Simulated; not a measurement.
# Tl3AsS3, r2SCAN: a self-consistent calculation at fixed positions

Program: an electronic-structure code (development build), plane waves with its own PAW datasets. The cell matches entry 9011432 of the Crystallography Open Database, at 1.006 times its volume per atom.

## Input

Lengths are in Å, energies in eV and positions fractional. Keys for the starting density, mixing and convergence are left out.

```yaml
crystal:
  lattice:
    - [6.008534, 0.0, 0.0]
    - [-1.643066, 5.779513, 0.0]
    - [-1.643066, -2.175284, 5.354526]
  atoms:
    - { symbol: Tl, position: [0.9957, 0.9957, 0.6088] }
    - { symbol: Tl, position: [0.6088, 0.9957, 0.9957] }
    - { symbol: Tl, position: [0.9957, 0.6088, 0.9957] }
    - { symbol: As, position: [0.4458, 0.4458, 0.4458] }
    - { symbol: S, position: [0.431, 0.431, 0.067] }
    - { symbol: S, position: [0.067, 0.431, 0.431] }
    - { symbol: S, position: [0.431, 0.067, 0.431] }
kpoints:
  mp_grid: { grid: [4, 4, 4], shift: [0.5, 0.5, 0.5] }
magnetization:
  spin_polarized: false
scf:
  occupations: { method: fermi_dirac, width: 0.0265 }
  lower_state_search: "off"
hamiltonian:
  pseudopotentials: { kind: paw }
  xc: r2scan
basis:
  ecutwfc: 500
```

## Result

- Free energy: -41960.5284 eV per cell, -5994.3612 eV per atom (its zero depends on the PAW datasets)
- Energy extrapolated to zero smearing: -41960.5284 eV per cell
- Valence electrons: 72
- k-points at the start of the run: 10
- Spin: not polarised

Electrons near each atom are the smooth valence density's integral over a sphere (radii in Å: Tl 1.40, As 1.40, S 1.32). The spheres may overlap, only waves up to 11 Å⁻¹ are summed, and the values aren't ionic charges.

| Atom | Electrons |
|---|---|
| Tl 1 | 11.17 |
| Tl 2 | 11.17 |
| Tl 3 | 11.17 |
| As 4 | 14.27 |
| S 5 | 5.33 |
| S 6 | 5.33 |
| S 7 | 5.33 |

Long-wave Fourier components of the smooth valence density, as its integral over the cell times exp(-iG·r), in electrons:

| h k l | d, Å | Re | Im |
|---|---|---|---|
| 0 1 0 | 5.354 | -3.75 | -3.02 |
| 0 0 1 | 5.354 | -3.75 | -3.02 |
| 1 0 0 | 5.354 | -3.75 | -3.02 |
| 0 1 -1 | 4.795 | 6.02 | 0.00 |
| 1 -1 0 | 4.795 | 6.02 | 0.00 |
| 1 0 -1 | 4.795 | 6.02 | 0.00 |
| 1 -1 -1 | 3.572 | -21.8 | -1.65 |
| 1 1 -1 | 3.572 | -21.8 | 1.65 |
| 1 -1 1 | 3.572 | -21.8 | 1.65 |
| 0 1 1 | 3.227 | -0.39 | 18.1 |
| 1 0 1 | 3.227 | -0.39 | 18.1 |
| 1 1 0 | 3.227 | -0.39 | 18.1 |
| 0 2 -1 | 2.864 | -8.51 | -10.2 |
| 1 -2 0 | 2.864 | -8.51 | 10.2 |

This state isn't known to be the ground state.
